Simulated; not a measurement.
# Sr2B4Co4, r2SCAN: a self-consistent calculation at fixed positions

Program: an electronic-structure code (development build), plane waves with its own PAW datasets. The cell is a known structure type with other elements put in, then strained and with its atoms displaced. It was generated, and needn't be a real material.

## Input

Lengths are in Å, energies in eV and positions fractional. Keys for the starting density, mixing and convergence are left out.

```yaml
crystal:
  lattice:
    - [0.004467, 4.603669, 2.949336]
    - [0.002249, -4.59996, 2.943548]
    - [5.237611, -0.00059, -2.940468]
  atoms:
    - { symbol: Sr, position: [0.993044, 0.987427, 0.021382] }
    - { symbol: Sr, position: [0.738453, 0.231646, 0.498686] }
    - { symbol: B, position: [0.310205, 0.637046, 0.991065] }
    - { symbol: B, position: [0.704068, 0.325094, 0.960565] }
    - { symbol: B, position: [0.445653, 0.578029, 0.499177] }
    - { symbol: B, position: [0.072796, 0.948631, 0.522354] }
    - { symbol: Co, position: [0.383582, 0.398584, 0.771905] }
    - { symbol: Co, position: [0.615936, 0.604583, 0.258969] }
    - { symbol: Co, position: [0.366172, 0.886785, 0.738754] }
    - { symbol: Co, position: [0.10697, 0.581697, 0.225544] }
kpoints:
  mp_grid: { grid: [4, 4, 4], shift: [0.0, 0.5, 0.0] }
magnetization:
  spin_polarized: false
scf:
  occupations: { method: fermi_dirac }
  lower_state_search: "off"
hamiltonian:
  pseudopotentials: { kind: paw }
  xc: r2scan
basis:
  ecutwfc: 500
```

## Result

- Free energy: -28262.8050 eV per cell, -2826.2805 eV per atom (its zero depends on the PAW datasets)
- Energy extrapolated to zero smearing: -28262.7438 eV per cell
- Valence electrons: 100
- k-points at the start of the run: 32
- Spin: not polarised

Electrons near each atom are the smooth valence density's integral over a sphere (radii in Å: Sr 1.40, B 1.15, Co 1.39). The spheres may overlap, only waves up to 11 Å⁻¹ are summed, and the values aren't ionic charges.

| Atom | Electrons |
|---|---|
| Sr 1 | 8.14 |
| Sr 2 | 8.15 |
| B 3 | 2.96 |
| B 4 | 2.84 |
| B 5 | 2.81 |
| B 6 | 2.70 |
| Co 7 | 17.26 |
| Co 8 | 17.07 |
| Co 9 | 16.97 |
| Co 10 | 17.07 |

Long-wave Fourier components of the smooth valence density, as its integral over the cell times exp(-iG·r), in electrons:

| h k l | d, Å | Re | Im |
|---|---|---|---|
| 0 0 1 | 5.241 | 2.39 | 0.01 |
| 1 -1 0 | 4.602 | 0.64 | 1.36 |
| 1 0 0 | 4.491 | -15.5 | -14.7 |
| 0 1 0 | 4.486 | -20.0 | 12.3 |
| 1 0 -1 | 4.484 | -13.8 | 14.6 |
| 0 1 -1 | 4.481 | -15.9 | -18.8 |
| 1 -1 1 | 3.459 | 8.40 | -0.62 |
| 1 -1 -1 | 3.457 | 4.39 | 1.72 |
| 1 1 -1 | 2.946 | -0.23 | 0.81 |
| 1 0 1 | 2.860 | 23.1 | -23.5 |
| 0 1 1 | 2.859 | 12.2 | 21.7 |
| 1 0 -2 | 2.855 | 22.9 | 26.7 |
| 0 1 -2 | 2.854 | 18.8 | -13.5 |
| 2 -1 0 | 2.636 | -11.4 | 11.8 |

This state isn't known to be the ground state.
